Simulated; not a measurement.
# Cr2Cl2B2, r2SCAN +U with spin-orbit coupling: a self-consistent calculation at fixed positions

Program: an electronic-structure code (development build), plane waves with its own PAW datasets. The cell is a known structure type with other elements put in, at an estimated volume. It was generated, and needn't be a real material.

## Input

Lengths are in Å, energies in eV and positions fractional. Keys for the starting density, mixing and convergence are left out.

```yaml
crystal:
  lattice:
    - [3.702833, 0.0, 0.0]
    - [0.0, 3.232632, 0.0]
    - [0.0, 0.0, 7.748521]
  atoms:
    - { symbol: Cr, position: [0.0, 0.5, 0.1148], spin: 3, spin_axis: [0.0, 0.0, 1.0] }
    - { symbol: Cr, position: [0.5, 0.0, 0.8852], spin: -3, spin_axis: [0.0, 0.0, 1.0] }
    - { symbol: Cl, position: [0.0, 0.0, 0.3279] }
    - { symbol: Cl, position: [0.5, 0.5, 0.6721] }
    - { symbol: B, position: [0.0, 0.0, 0.9542] }
    - { symbol: B, position: [0.5, 0.5, 0.0458] }
kpoints:
  mp_grid: { grid: [5, 6, 3], shift: [0.0, 0.0, 0.5] }
magnetization:
  noncollinear: true
  spin_orbit: true
scf:
  occupations: { method: fermi_dirac, width: 0.1352 }
hamiltonian:
  pseudopotentials: { kind: paw_fr }
  xc: r2scan
  hubbard:
    projectors: all-electron-ortho-atomic
    sites: [{ species: Cr, l: d, u_eff: 5.51 }]
basis:
  ecutwfc: 500
```

## Result

- Free energy: -9233.4669 eV per cell, -1538.9112 eV per atom (its zero depends on the PAW datasets)
- Energy extrapolated to zero smearing: -9233.4338 eV per cell
- Valence electrons: 48
- k-points at the start of the run: 28
- Spin: spinor wavefunctions
- Total spin moment of the cell: about (0.0, 0.0, 0.0) μB

Electrons near each atom are the smooth valence density's integral over a sphere (radii in Å: Cr 1.40, Cl 1.28, B 1.15). The spheres may overlap, only waves up to 11 Å⁻¹ are summed, and the values aren't ionic charges. The spin moments are the program's own, under a smooth weight round each atom that overlaps its neighbours', so an atom can show some of a neighbour's spin and they needn't add up to the total.

| Atom | Electrons | Spin moment (x, y, z), μB |
|---|---|---|
| Cr 1 | 14.25 | 0.00, 0.00, 2.68 |
| Cr 2 | 14.25 | 0.00, 0.00, -2.68 |
| Cl 3 | 6.30 | 0.00, 0.00, 0.06 |
| Cl 4 | 6.30 | 0.00, 0.00, -0.06 |
| B 5 | 3.12 | 0.00, 0.00, 0.20 |
| B 6 | 3.12 | 0.00, 0.00, -0.20 |

Eigenvalues of the Hubbard occupation matrices (spin and orbital together):

- Cr 1 3d: 0.04 0.08 0.10 0.20 0.51 0.54 0.79 0.84 0.92 0.95
- Cr 2 3d: 0.04 0.08 0.10 0.20 0.51 0.54 0.79 0.84 0.92 0.95

Long-wave Fourier components of the smooth valence density, as its integral over the cell times exp(-iG·r), in electrons:

| h k l | d, Å | Re | Im |
|---|---|---|---|
| 0 0 1 | 7.748 | 18.6 | 0.00 |
| 0 0 2 | 3.874 | 0.83 | 0.00 |
| 1 0 1 | 3.341 | 0.00 | -19.2 |
| 1 0 -1 | 3.341 | 0.00 | 19.2 |
| 0 1 1 | 2.983 | 0.00 | 6.95 |
| 0 1 -1 | 2.983 | 0.00 | -6.95 |
| 1 0 2 | 2.677 | 0.00 | -11.2 |
| 1 0 -2 | 2.677 | 0.00 | 11.2 |
| 0 0 3 | 2.583 | -2.42 | 0.00 |
| 0 1 2 | 2.482 | 0.00 | 21.6 |
| 0 1 -2 | 2.482 | 0.00 | -21.6 |
| 1 1 0 | 2.435 | -9.47 | 0.00 |
| 1 -1 0 | 2.435 | -9.47 | 0.00 |
| 1 1 1 | 2.323 | -12.1 | 0.00 |

This state isn't known to be the ground state.
